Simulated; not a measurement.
# NbRu, r2SCAN: a self-consistent calculation at fixed positions

Program: an electronic-structure code (development build), plane waves with its own PAW datasets. The cell is a known structure type with other elements put in, at an estimated volume. It was generated, and needn't be a real material.

## Input

Lengths are in Å, energies in eV and positions fractional. Keys for the starting density, mixing and convergence are left out.

```yaml
crystal:
  lattice:
    - [3.054122, 0.0, 0.0]
    - [0.0, 3.054122, 0.0]
    - [0.0, 0.0, 3.054122]
  atoms:
    - { symbol: Nb, position: [0.5, 0.5, 0.5] }
    - { symbol: Ru, position: [0.0, 0.0, 0.0] }
kpoints:
  mp_grid: { grid: [6, 6, 6], shift: [0.0, 0.0, 0.0] }
magnetization:
  spin_polarized: false
scf:
  occupations: { method: fermi_dirac }
  lower_state_search: "off"
hamiltonian:
  pseudopotentials: { kind: paw }
  xc: r2scan
basis:
  ecutwfc: 500
```

## Result

- Free energy: -10454.4953 eV per cell, -5227.2477 eV per atom (its zero depends on the PAW datasets)
- Energy extrapolated to zero smearing: -10454.4541 eV per cell
- Valence electrons: 29
- k-points at the start of the run: 20
- Spin: not polarised

Electrons near each atom are the smooth valence density's integral over a sphere (radii in Å: Nb 1.40, Ru 1.40). The spheres may overlap, only waves up to 11 Å⁻¹ are summed, and the values aren't ionic charges.

| Atom | Electrons |
|---|---|
| Nb 1 | 11.76 |
| Ru 2 | 15.64 |

Long-wave Fourier components of the smooth valence density, as its integral over the cell times exp(-iG·r), in electrons:

| h k l | d, Å | Re | Im |
|---|---|---|---|
| 0 0 1 | 3.054 | 2.91 | 0.00 |
| 0 1 0 | 3.054 | 2.91 | 0.00 |
| 1 0 0 | 3.054 | 2.91 | 0.00 |
| 0 1 1 | 2.160 | 10.7 | 0.00 |
| 0 1 -1 | 2.160 | 10.7 | 0.00 |
| 1 0 1 | 2.160 | 10.7 | 0.00 |
| 1 0 -1 | 2.160 | 10.7 | 0.00 |
| 1 1 0 | 2.160 | 10.7 | 0.00 |
| 1 -1 0 | 2.160 | 10.7 | 0.00 |
| 1 1 1 | 1.763 | 1.69 | 0.00 |
| 1 1 -1 | 1.763 | 1.69 | 0.00 |
| 1 -1 1 | 1.763 | 1.69 | 0.00 |
| 1 -1 -1 | 1.763 | 1.69 | 0.00 |
| 0 0 2 | 1.527 | 5.12 | 0.00 |

This state isn't known to be the ground state.
